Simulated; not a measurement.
# Cr8S16Cd4, a composed functional: a self-consistent calculation at fixed positions

Program: an electronic-structure code (development build), plane waves with its own PAW datasets. The cell is strained, with displaced atoms. It was generated, and needn't be a real material.

## Input

Lengths are in Å, energies in eV and positions fractional. Keys for the starting density, mixing and convergence are left out.

```yaml
crystal:
  lattice:
    - [-5.508333, 10.497219, 5.140203]
    - [5.058844, -0.05708, 4.804874]
    - [4.990885, 4.984446, 0.010879]
  atoms:
    - { symbol: Cr, position: [0.314405, 0.943897, 0.616663] }
    - { symbol: Cr, position: [0.811522, 0.439951, 0.629935] }
    - { symbol: Cr, position: [0.067479, 0.690705, 0.627921] }
    - { symbol: Cr, position: [0.566024, 0.186653, 0.62625] }
    - { symbol: Cr, position: [0.310215, 0.942801, 0.11801] }
    - { symbol: Cr, position: [0.817837, 0.448681, 0.115451] }
    - { symbol: Cr, position: [0.307375, 0.428789, 0.629238] }
    - { symbol: Cr, position: [0.812999, 0.944711, 0.626073] }
    - { symbol: S, position: [0.191242, 0.590842, 0.387376] }
    - { symbol: S, position: [0.698483, 0.093151, 0.374799] }
    - { symbol: S, position: [0.209267, 0.077597, 0.844841] }
    - { symbol: S, position: [0.711117, 0.560783, 0.850732] }
    - { symbol: S, position: [0.188191, 0.57907, 0.831254] }
    - { symbol: S, position: [0.695753, 0.087907, 0.820597] }
    - { symbol: S, position: [0.430738, 0.848304, 0.859012] }
    - { symbol: S, position: [0.932719, 0.350428, 0.86267] }
    - { symbol: S, position: [0.41676, 0.806545, 0.393279] }
    - { symbol: S, position: [0.914514, 0.301747, 0.387315] }
    - { symbol: S, position: [0.42685, 0.286815, 0.86961] }
    - { symbol: S, position: [0.925099, 0.793499, 0.860505] }
    - { symbol: S, position: [0.198686, 0.032725, 0.389162] }
    - { symbol: S, position: [0.691624, 0.527953, 0.38692] }
    - { symbol: S, position: [0.435442, 0.299129, 0.412705] }
    - { symbol: S, position: [0.929378, 0.793682, 0.429557] }
    - { symbol: Cd, position: [0.99967, 0.999167, 0.005042] }
    - { symbol: Cd, position: [0.498987, 0.498074, 0.005672] }
    - { symbol: Cd, position: [0.127149, 0.372332, 0.251798] }
    - { symbol: Cd, position: [0.623809, 0.869005, 0.249914] }
kpoints:
  mp_grid: { grid: [2, 3, 3], shift: [0.5, 0.0, 0.5] }
magnetization:
  spin_polarized: false
scf:
  occupations: { method: gaussian, width: 0.0271 }
  lower_state_search: "off"
hamiltonian:
  pseudopotentials: { kind: paw }
  xc:
    exchange: { pbe: { weight: 1.0, kappa: 1.171, mu: 0.1302 } }
    correlation: pbesol
basis:
  ecutwfc: 420
```

## Result

- Free energy: -73793.1027 eV per cell, -2635.4680 eV per atom (its zero depends on the PAW datasets)
- Energy extrapolated to zero smearing: -73793.0874 eV per cell
- Valence electrons: 288
- k-points at the start of the run: 9
- Spin: not polarised

Electrons near each atom are the smooth valence density's integral over a sphere (radii in Å: Cr 1.40, S 1.32, Cd 1.40). The spheres may overlap, only waves up to 11 Å⁻¹ are summed, and the values aren't ionic charges.

| Atom | Electrons |
|---|---|
| Cr 1 | 13.54 |
| Cr 2 | 13.59 |
| Cr 3 | 13.57 |
| Cr 4 | 13.51 |
| Cr 5 | 13.54 |
| Cr 6 | 13.64 |
| Cr 7 | 13.56 |
| Cr 8 | 13.64 |
| S 9 | 5.47 |
| S 10 | 5.43 |
| S 11 | 5.48 |
| S 12 | 5.43 |
| S 13 | 5.47 |
| S 14 | 5.50 |
| S 15 | 5.43 |
| S 16 | 5.44 |
| S 17 | 5.39 |
| S 18 | 5.43 |
| S 19 | 5.45 |
| S 20 | 5.50 |
| S 21 | 5.48 |
| S 22 | 5.46 |
| S 23 | 5.47 |
| S 24 | 5.45 |
| Cd 25 | 18.91 |
| Cd 26 | 18.97 |
| Cd 27 | 18.95 |
| Cd 28 | 18.94 |

Long-wave Fourier components of the smooth valence density, as its integral over the cell times exp(-iG·r), in electrons:

| h k l | d, Å | Re | Im |
|---|---|---|---|
| 1 0 0 | 12.131 | 0.67 | -0.44 |
| 2 0 0 | 6.066 | -8.25 | 6.35 |
| 0 1 1 | 6.034 | -0.62 | 0.37 |
| 1 0 1 | 6.019 | -0.28 | 1.73 |
| 0 1 0 | 5.864 | 0.17 | -1.65 |
| 1 -1 0 | 5.798 | -5.09 | -7.78 |
| 1 1 1 | 5.725 | -8.38 | -7.33 |
| 0 0 1 | 5.708 | -6.28 | 7.10 |
| 1 -1 -1 | 5.129 | -0.41 | 1.89 |
| 2 0 1 | 5.122 | 1.49 | -0.34 |
| 1 1 0 | 4.879 | -1.72 | -0.36 |
| 2 -1 0 | 4.767 | -0.57 | -0.26 |
| 2 1 1 | 4.606 | -1.97 | -2.40 |
| 1 0 -1 | 4.595 | 1.14 | -0.61 |

This state isn't known to be the ground state.
